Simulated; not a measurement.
# Ca2Ni8Os2, r2SCAN: a self-consistent calculation at fixed positions

Program: an electronic-structure code (development build), plane waves with its own PAW datasets. The cell is a known structure type with other elements put in, at an estimated volume. It was generated, and needn't be a real material.

## Input

Lengths are in Å, energies in eV and positions fractional. Keys for the starting density, mixing and convergence are left out.

```yaml
crystal:
  lattice:
    - [2.622687, 4.542622, 0.0]
    - [-2.622687, 4.542622, 0.0]
    - [0.0, 0.0, 7.086328]
  atoms:
    - { symbol: Ca, position: [0.0, 0.0, 0.5] }
    - { symbol: Ni, position: [0.5, 0.5, 0.2054] }
    - { symbol: Ni, position: [0.5, 0.0, 0.2054] }
    - { symbol: Ni, position: [0.0, 0.5, 0.2054] }
    - { symbol: Ni, position: [0.0, 0.5, 0.7946] }
    - { symbol: Ni, position: [0.5, 0.0, 0.7946] }
    - { symbol: Ni, position: [0.5, 0.5, 0.7946] }
    - { symbol: Ni, position: [0.3333, 0.3334, 0.5] }
    - { symbol: Ni, position: [0.6666, 0.6667, 0.5] }
    - { symbol: Ca, position: [0.0, 0.0, 0.0] }
    - { symbol: Os, position: [0.3333, 0.3334, 0.0] }
    - { symbol: Os, position: [0.6666, 0.6667, 0.0] }
kpoints:
  mp_grid: { grid: [4, 4, 3], shift: [0.0, 0.0, 0.5] }
magnetization:
  spin_polarized: false
scf:
  occupations: { method: methfessel_paxton, width: 0.1845 }
  lower_state_search: "off"
hamiltonian:
  pseudopotentials: { kind: paw }
  xc: r2scan
basis:
  ecutwfc: 500
```

## Result

- Free energy: -73190.9608 eV per cell, -6099.2467 eV per atom (its zero depends on the PAW datasets)
- Energy extrapolated to zero smearing: -73190.9656 eV per cell
- Valence electrons: 196
- k-points at the start of the run: 14
- Spin: not polarised

Electrons near each atom are the smooth valence density's integral over a sphere (radii in Å: Ca 1.40, Ni 1.38, Os 1.40). The spheres may overlap, only waves up to 11 Å⁻¹ are summed, and the values aren't ionic charges.

| Atom | Electrons |
|---|---|
| Ca 1 | 8.33 |
| Ni 2 | 18.77 |
| Ni 3 | 18.77 |
| Ni 4 | 18.77 |
| Ni 5 | 18.77 |
| Ni 6 | 18.77 |
| Ni 7 | 18.77 |
| Ni 8 | 17.51 |
| Ni 9 | 17.51 |
| Ca 10 | 8.71 |
| Os 11 | 16.44 |
| Os 12 | 16.44 |

Long-wave Fourier components of the smooth valence density, as its integral over the cell times exp(-iG·r), in electrons:

| h k l | d, Å | Re | Im |
|---|---|---|---|
| 0 0 1 | 7.086 | 22.8 | 0.00 |
| 0 1 0 | 4.543 | -44.9 | 0.01 |
| 1 0 0 | 4.543 | -44.9 | -0.01 |
| 1 1 0 | 4.543 | -44.9 | 0.00 |
| 0 1 1 | 3.824 | -4.34 | 0.00 |
| 0 1 -1 | 3.824 | -4.34 | 0.00 |
| 1 0 1 | 3.824 | -4.34 | 0.00 |
| 1 0 -1 | 3.824 | -4.34 | 0.00 |
| 1 1 1 | 3.824 | -4.34 | 0.00 |
| 1 1 -1 | 3.824 | -4.34 | 0.00 |
| 0 0 2 | 3.543 | -11.0 | 0.00 |
| 0 1 2 | 2.794 | 11.2 | 0.01 |
| 0 1 -2 | 2.794 | 11.2 | 0.01 |
| 1 0 2 | 2.794 | 11.2 | -0.01 |

This state isn't known to be the ground state.
